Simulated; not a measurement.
# Li3ClO, B3LYP: a self-consistent calculation at fixed positions

Program: an electronic-structure code (development build), plane waves with its own PAW datasets. The cell is a known structure type with other elements put in, at an estimated volume. It was generated, and needn't be a real material.

## Input

Lengths are in Å, energies in eV and positions fractional. Keys for the starting density, mixing and convergence are left out.

```yaml
crystal:
  lattice:
    - [3.93851, 0.0, 0.0]
    - [0.0, 3.93851, 0.0]
    - [0.0, 0.0, 3.93851]
  atoms:
    - { symbol: Li, position: [0.5, 0.0, 0.0] }
    - { symbol: Li, position: [0.0, 0.5, 0.0] }
    - { symbol: Li, position: [0.0, 0.0, 0.5] }
    - { symbol: Cl, position: [0.5, 0.5, 0.5] }
    - { symbol: O, position: [0.0, 0.0, 0.0] }
kpoints:
  mp_grid: { grid: [3, 3, 3], shift: [0, 0, 0] }
magnetization:
  spin_polarized: false
scf:
  occupations: { method: fermi_dirac }
hamiltonian:
  pseudopotentials: { kind: paw }
  xc: b3lyp
basis:
  ecutwfc: 420
```

## Result

The hybrid ran on the mesh above. Its free energy and density were then corrected to a 5×5×5 mesh, by adding the change that a BLYP run showed between the two meshes.

- Free energy: -2277.7024 eV per cell, -455.5405 eV per atom (its zero depends on the PAW datasets)
- Valence electrons: 22
- k-points at the start of the run: 4
- Spin: not polarised

Electrons near each atom are the smooth valence density's integral over a sphere (radii in Å: Li 1.40, Cl 1.28, O 0.95). The spheres may overlap, only waves up to 11 Å⁻¹ are summed, and the values aren't ionic charges.

| Atom | Electrons |
|---|---|
| Li 1 | 3.14 |
| Li 2 | 3.14 |
| Li 3 | 3.14 |
| Cl 4 | 6.27 |
| O 5 | 5.72 |

Long-wave Fourier components of the smooth valence density, as its integral over the cell times exp(-iG·r), in electrons:

| h k l | d, Å | Re | Im |
|---|---|---|---|
| 0 0 1 | 3.938 | 2.76 | 0.00 |
| 0 1 0 | 3.938 | 2.76 | 0.00 |
| 1 0 0 | 3.938 | 2.76 | 0.00 |
| 0 1 1 | 2.785 | 5.84 | 0.00 |
| 0 1 -1 | 2.785 | 5.84 | 0.00 |
| 1 0 1 | 2.785 | 5.84 | 0.00 |
| 1 0 -1 | 2.785 | 5.84 | 0.00 |
| 1 1 0 | 2.785 | 5.84 | 0.00 |
| 1 -1 0 | 2.785 | 5.84 | 0.00 |
| 1 1 1 | 2.274 | -3.34 | 0.00 |
| 1 1 -1 | 2.274 | -3.34 | 0.00 |
| 1 -1 1 | 2.274 | -3.34 | 0.00 |
| 1 -1 -1 | 2.274 | -3.34 | 0.00 |
| 0 0 2 | 1.969 | 8.69 | 0.00 |

This state isn't known to be the ground state.
